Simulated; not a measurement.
# VCaO2, a composed functional: a self-consistent calculation at fixed positions

Program: an electronic-structure code (development build), plane waves with its own PAW datasets. The cell is a known structure type with other elements put in, at an estimated volume. It was generated, and needn't be a real material.

## Input

Lengths are in Å, energies in eV and positions fractional. Keys for the starting density, mixing and convergence are left out.

```yaml
crystal:
  lattice:
    - [1.567942, 2.715755, 0.0]
    - [-1.567942, 2.715755, 0.0]
    - [0.0, -1.8105, 5.711613]
  atoms:
    - { symbol: V, position: [0.5, 0.5, 0.5], spin: 2.0 }
    - { symbol: Ca, position: [0.0, 0.0, 0.0] }
    - { symbol: O, position: [0.235, 0.235, 0.705] }
    - { symbol: O, position: [0.765, 0.765, 0.295] }
kpoints:
  mp_grid: { grid: [4, 4, 2], shift: [0, 0, 0] }
magnetization:
  spin_polarized: true
scf:
  occupations: { method: fermi_dirac }
hamiltonian:
  pseudopotentials: { kind: paw }
  xc:
    exchange: pbe
    correlation: pbe
    exx: [{ coeff: 0.233, omega: 0.635 }, { coeff: 0.067 }]
basis:
  ecutwfc: 420
```

## Result

The hybrid ran on the mesh above. Its free energy and density were then corrected to a 7×7×3 mesh, by adding the change that a PBE run showed between the two meshes.

- Free energy: -5867.7745 eV per cell, -1466.9436 eV per atom (its zero depends on the PAW datasets)
- Valence electrons: 35
- k-points at the start of the run: 14
- Spin: collinear
- Total spin moment of the cell: about 2.7 μB

Electrons near each atom are the smooth valence density's integral over a sphere (radii in Å: V 1.40, Ca 1.40, O 0.95). The spheres may overlap, only waves up to 11 Å⁻¹ are summed, and the values aren't ionic charges. The spin moments are the program's own, from other spheres that don't overlap.

| Atom | Electrons | Spin moment, μB |
|---|---|---|
| V 1 | 12.30 | 2.15 |
| Ca 2 | 8.61 | 0.00 |
| O 3 | 5.72 | 0.03 |
| O 4 | 5.72 | 0.03 |

Long-wave Fourier components of the smooth valence density, as its integral over the cell times exp(-iG·r), in electrons:

| h k l | d, Å | Re | Im |
|---|---|---|---|
| 0 0 1 | 5.712 | -6.27 | 0.00 |
| 0 0 2 | 2.856 | 5.95 | 0.00 |
| 1 1 -1 | 2.682 | -1.82 | 0.00 |
| 0 1 0 | 2.682 | -1.82 | 0.00 |
| 1 0 0 | 2.682 | -1.82 | 0.00 |
| 0 1 -1 | 2.589 | 4.47 | 0.00 |
| 1 0 -1 | 2.589 | 4.47 | 0.00 |
| 1 1 0 | 2.589 | 4.46 | 0.00 |
| 1 1 -2 | 2.294 | 17.8 | 0.00 |
| 0 1 1 | 2.294 | 17.8 | 0.00 |
| 1 0 1 | 2.294 | 17.8 | 0.00 |
| 0 1 -2 | 2.128 | 0.60 | 0.00 |
| 1 0 -2 | 2.128 | 0.60 | 0.00 |
| 1 1 1 | 2.128 | 0.60 | 0.00 |

This state isn't known to be the ground state.
